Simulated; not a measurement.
# O8Th2Si2, PBE: a self-consistent calculation at fixed positions

Program: an electronic-structure code (development build), plane waves with its own PAW datasets. The cell matches entry 4031204 of the Crystallography Open Database, at 0.973 times its volume per atom.

## Input

Lengths are in Å, energies in eV and positions fractional. Keys for the starting density, mixing and convergence are left out.

```yaml
crystal:
  lattice:
    - [-3.541913, 3.541913, 3.12618]
    - [3.541913, -3.541913, 3.12618]
    - [3.541913, 3.541913, -3.12618]
  atoms:
    - { symbol: O, position: [0.526, 0.357, 0.169] }
    - { symbol: O, position: [0.107, 0.438, 0.331] }
    - { symbol: O, position: [0.188, 0.357, 0.831] }
    - { symbol: O, position: [0.107, 0.776, 0.669] }
    - { symbol: O, position: [0.224, 0.893, 0.331] }
    - { symbol: O, position: [0.643, 0.474, 0.831] }
    - { symbol: O, position: [0.562, 0.893, 0.669] }
    - { symbol: O, position: [0.643, 0.812, 0.169] }
    - { symbol: Th, position: [0.0, 0.0, 0.0] }
    - { symbol: Th, position: [0.75, 0.25, 0.5] }
    - { symbol: Si, position: [0.5, 0.5, 0.0] }
    - { symbol: Si, position: [0.25, 0.75, 0.5] }
kpoints:
  mp_grid: { grid: [4, 4, 4], shift: [0.0, 0.0, 0.0] }
magnetization:
  spin_polarized: false
scf:
  occupations: { method: fermi_dirac }
  lower_state_search: "off"
hamiltonian:
  pseudopotentials: { kind: paw }
  xc: pbe
basis:
  ecutwfc: 420
```

## Result

- Free energy: -32293.9388 eV per cell, -2691.1616 eV per atom (its zero depends on the PAW datasets)
- Energy extrapolated to zero smearing: -32293.9388 eV per cell
- Valence electrons: 80
- k-points at the start of the run: 13
- Spin: not polarised

Electrons near each atom are the smooth valence density's integral over a sphere (radii in Å: O 0.95, Th 1.40, Si 1.40). The spheres may overlap, only waves up to 11 Å⁻¹ are summed, and the values aren't ionic charges.

| Atom | Electrons |
|---|---|
| O 1 | 5.96 |
| O 2 | 5.96 |
| O 3 | 5.96 |
| O 4 | 5.96 |
| O 5 | 5.96 |
| O 6 | 5.96 |
| O 7 | 5.96 |
| O 8 | 5.96 |
| Th 9 | 8.46 |
| Th 10 | 8.46 |
| Si 11 | 10.12 |
| Si 12 | 10.12 |

Long-wave Fourier components of the smooth valence density, as its integral over the cell times exp(-iG·r), in electrons:

| h k l | d, Å | Re | Im |
|---|---|---|---|
| 0 1 0 | 4.688 | -0.86 | 0.86 |
| 0 1 -1 | 4.688 | -0.86 | -0.86 |
| 1 0 0 | 4.688 | -0.86 | -0.86 |
| 1 0 -1 | 4.688 | -0.86 | 0.86 |
| 1 -1 -1 | 3.542 | 22.5 | 0.00 |
| 1 -1 1 | 3.542 | 22.5 | 0.00 |
| 0 1 1 | 2.826 | -4.13 | -4.13 |
| 1 -2 0 | 2.826 | -4.13 | 4.13 |
| 1 -2 1 | 2.826 | -4.13 | -4.13 |
| 2 -1 0 | 2.826 | -4.13 | 4.13 |
| 2 -1 -1 | 2.826 | -4.13 | -4.13 |
| 0 1 -2 | 2.826 | -4.13 | 4.13 |
| 1 0 1 | 2.826 | -4.13 | 4.13 |
| 1 0 -2 | 2.826 | -4.13 | -4.13 |

This state isn't known to be the ground state.
